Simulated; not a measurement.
# Cd2Pb2Ca, a composed functional: a self-consistent calculation at fixed positions

Program: an electronic-structure code (development build), plane waves with its own PAW datasets. The cell is a known structure type with other elements put in, at an estimated volume. It was generated, and needn't be a real material.

## Input

Lengths are in Å, energies in eV and positions fractional. Keys for the starting density, mixing and convergence are left out.

```yaml
crystal:
  lattice:
    - [2.371981, 4.10839, 0.0]
    - [-2.371981, 4.10839, 0.0]
    - [0.0, 0.0, 7.752179]
  atoms:
    - { symbol: Cd, position: [0.3333, 0.3334, 0.6297] }
    - { symbol: Cd, position: [0.6667, 0.6666, 0.3703] }
    - { symbol: Pb, position: [0.3333, 0.3334, 0.2387] }
    - { symbol: Pb, position: [0.6667, 0.6666, 0.7613] }
    - { symbol: Ca, position: [0.0, 0.0, 0.0] }
kpoints:
  mp_grid: { grid: [5, 5, 3], shift: [0.0, 0.0, 0.0] }
magnetization:
  spin_polarized: false
scf:
  occupations: { method: fermi_dirac }
  lower_state_search: "off"
hamiltonian:
  pseudopotentials: { kind: paw }
  xc: { exchange: rpw86, correlation: lyp }
basis:
  ecutwfc: 420
```

## Result

- Free energy: -42384.2839 eV per cell, -8476.8568 eV per atom (its zero depends on the PAW datasets)
- Energy extrapolated to zero smearing: -42384.2246 eV per cell
- Valence electrons: 78
- k-points at the start of the run: 24
- Spin: not polarised

Electrons near each atom are the smooth valence density's integral over a sphere (radii in Å: Cd 1.40, Pb 1.40, Ca 1.40). The spheres may overlap, only waves up to 11 Å⁻¹ are summed, and the values aren't ionic charges.

| Atom | Electrons |
|---|---|
| Cd 1 | 18.76 |
| Cd 2 | 18.76 |
| Pb 3 | 12.17 |
| Pb 4 | 12.17 |
| Ca 5 | 8.42 |

Long-wave Fourier components of the smooth valence density, as its integral over the cell times exp(-iG·r), in electrons:

| h k l | d, Å | Re | Im |
|---|---|---|---|
| 0 0 1 | 7.752 | -15.0 | 0.00 |
| 0 1 0 | 4.108 | -18.8 | 0.00 |
| 1 0 0 | 4.108 | -18.8 | 0.00 |
| 1 1 0 | 4.108 | -18.8 | 0.00 |
| 0 0 2 | 3.876 | -13.7 | 0.00 |
| 0 1 1 | 3.630 | 19.6 | 0.00 |
| 0 1 -1 | 3.630 | 12.5 | 0.00 |
| 1 0 1 | 3.630 | 19.6 | 0.00 |
| 1 0 -1 | 3.630 | 12.5 | 0.00 |
| 1 1 1 | 3.630 | 12.5 | 0.00 |
| 1 1 -1 | 3.630 | 19.6 | 0.00 |
| 0 1 2 | 2.819 | -11.0 | 0.00 |
| 0 1 -2 | 2.819 | 37.0 | 0.00 |
| 1 0 2 | 2.819 | -11.0 | 0.00 |

This state isn't known to be the ground state.
